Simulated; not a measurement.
# Pb3Th, r2SCAN: a self-consistent calculation at fixed positions

Program: an electronic-structure code (development build), plane waves with its own PAW datasets. The cell matches entry 2310897 of the Crystallography Open Database, at 0.977 times its volume per atom.

## Input

Lengths are in Å, energies in eV and positions fractional. Keys for the starting density, mixing and convergence are left out.

```yaml
crystal:
  lattice:
    - [4.81692663, 0.0, 0.0]
    - [0.0, 4.81692663, 0.0]
    - [0.0, 0.0, 4.81692663]
  atoms:
    - { symbol: Pb, position: [0.0, 0.5, 0.5] }
    - { symbol: Pb, position: [0.5, 0.0, 0.5] }
    - { symbol: Pb, position: [0.5, 0.5, 0.0] }
    - { symbol: Th, position: [0.0, 0.0, 0.0] }
kpoints:
  mp_grid: { grid: [4, 4, 4], shift: [0.0, 0.0, 0.0] }
magnetization:
  spin_polarized: false
scf:
  occupations: { method: gaussian, width: 0.0191 }
  lower_state_search: "off"
hamiltonian:
  pseudopotentials: { kind: paw }
  xc: r2scan
basis:
  ecutwfc: 500
```

## Result

- Free energy: -49008.2602 eV per cell, -12252.0650 eV per atom (its zero depends on the PAW datasets)
- Energy extrapolated to zero smearing: -49008.2587 eV per cell
- Valence electrons: 54
- k-points at the start of the run: 10
- Spin: not polarised

Electrons near each atom are the smooth valence density's integral over a sphere (radii in Å: Pb 1.40, Th 1.40). The spheres may overlap, only waves up to 11 Å⁻¹ are summed, and the values aren't ionic charges.

| Atom | Electrons |
|---|---|
| Pb 1 | 12.14 |
| Pb 2 | 12.14 |
| Pb 3 | 12.14 |
| Th 4 | 8.50 |

Long-wave Fourier components of the smooth valence density, as its integral over the cell times exp(-iG·r), in electrons:

| h k l | d, Å | Re | Im |
|---|---|---|---|
| 0 0 1 | 4.817 | -3.31 | 0.00 |
| 0 1 0 | 4.817 | -3.31 | 0.00 |
| 1 0 0 | 4.817 | -3.31 | 0.00 |
| 0 1 1 | 3.406 | -3.83 | 0.00 |
| 0 1 -1 | 3.406 | -3.83 | 0.00 |
| 1 0 1 | 3.406 | -3.83 | 0.00 |
| 1 0 -1 | 3.406 | -3.83 | 0.00 |
| 1 1 0 | 3.406 | -3.83 | 0.00 |
| 1 -1 0 | 3.406 | -3.83 | 0.00 |
| 1 1 1 | 2.781 | 23.8 | 0.00 |
| 1 1 -1 | 2.781 | 23.8 | 0.00 |
| 1 -1 1 | 2.781 | 23.8 | 0.00 |
| 1 -1 -1 | 2.781 | 23.8 | 0.00 |
| 0 0 2 | 2.409 | 19.2 | 0.00 |

This state isn't known to be the ground state.
